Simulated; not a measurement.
# MoO2Pd, r2SCAN +U: a self-consistent calculation at fixed positions

Program: an electronic-structure code (development build), plane waves with its own PAW datasets. The cell is a known structure type with other elements put in, at an estimated volume. It was generated, and needn't be a real material.

## Input

Lengths are in Å, energies in eV and positions fractional. Keys for the starting density, mixing and convergence are left out.

```yaml
crystal:
  lattice:
    - [2.939567, 0.0, 0.0]
    - [-1.469783, 2.545742, 0.0]
    - [-1.469783, 0.848577, 5.993724]
  atoms:
    - { symbol: Mo, position: [0.0, 0.0, 0.0], spin: 2.0 }
    - { symbol: O, position: [0.1112, 0.8888, 0.3336] }
    - { symbol: O, position: [0.8888, 0.1112, 0.6664] }
    - { symbol: Pd, position: [0.5, 0.5, 0.5], spin: -1.0 }
kpoints:
  mp_grid: { grid: [7, 7, 3], shift: [0.0, 0.0, 0.5] }
magnetization:
  spin_polarized: true
scf:
  occupations: { method: gaussian, width: 0.0134 }
hamiltonian:
  pseudopotentials: { kind: paw }
  xc: r2scan
  hubbard:
    projectors: all-electron-ortho-atomic
    sites:
      - { species: Mo, l: d, u: 3.04, j: 0.61 }
      - { species: Pd, l: d, u: 3.89, j: 0.7 }
    double_counting: amf
basis:
  ecutwfc: 500
```

## Result

- Free energy: -13087.2747 eV per cell, -3271.8187 eV per atom (its zero depends on the PAW datasets)
- Energy extrapolated to zero smearing: -13087.2747 eV per cell
- Valence electrons: 44
- k-points at the start of the run: 74 (the crystal's symmetry wasn't imposed)
- Spin: collinear
- Total spin moment of the cell: about -1.2 μB

Electrons near each atom are the smooth valence density's integral over a sphere (radii in Å: Mo 1.40, O 0.95, Pd 1.40). The spheres may overlap, only waves up to 11 Å⁻¹ are summed, and the values aren't ionic charges. The spin moments are the program's own, from other spheres that don't overlap.

| Atom | Electrons | Spin moment, μB |
|---|---|---|
| Mo 1 | 12.82 | -0.06 |
| O 2 | 5.91 | -0.07 |
| O 3 | 5.91 | -0.07 |
| Pd 4 | 18.31 | -0.77 |

Long-wave Fourier components of the smooth valence density, as its integral over the cell times exp(-iG·r), in electrons:

| h k l | d, Å | Re | Im |
|---|---|---|---|
| 0 0 1 | 5.994 | -9.58 | 0.00 |
| 0 0 2 | 2.997 | 14.9 | 0.00 |
| 0 1 0 | 2.521 | 2.34 | 0.00 |
| 1 0 0 | 2.521 | 2.34 | 0.00 |
| 1 -1 -1 | 2.521 | 2.34 | 0.00 |
| 0 1 1 | 2.449 | 16.9 | 0.00 |
| 1 0 -1 | 2.449 | 16.9 | 0.00 |
| 1 -1 0 | 2.449 | 16.9 | 0.00 |
| 0 1 -1 | 2.215 | 7.25 | 0.00 |
| 1 0 1 | 2.215 | 7.25 | 0.00 |
| 1 -1 -2 | 2.215 | 7.25 | 0.00 |
| 1 0 -2 | 2.078 | -9.17 | 0.00 |
| 0 1 2 | 2.078 | -9.16 | 0.00 |
| 1 -1 1 | 2.078 | -9.17 | 0.00 |

This state isn't known to be the ground state.
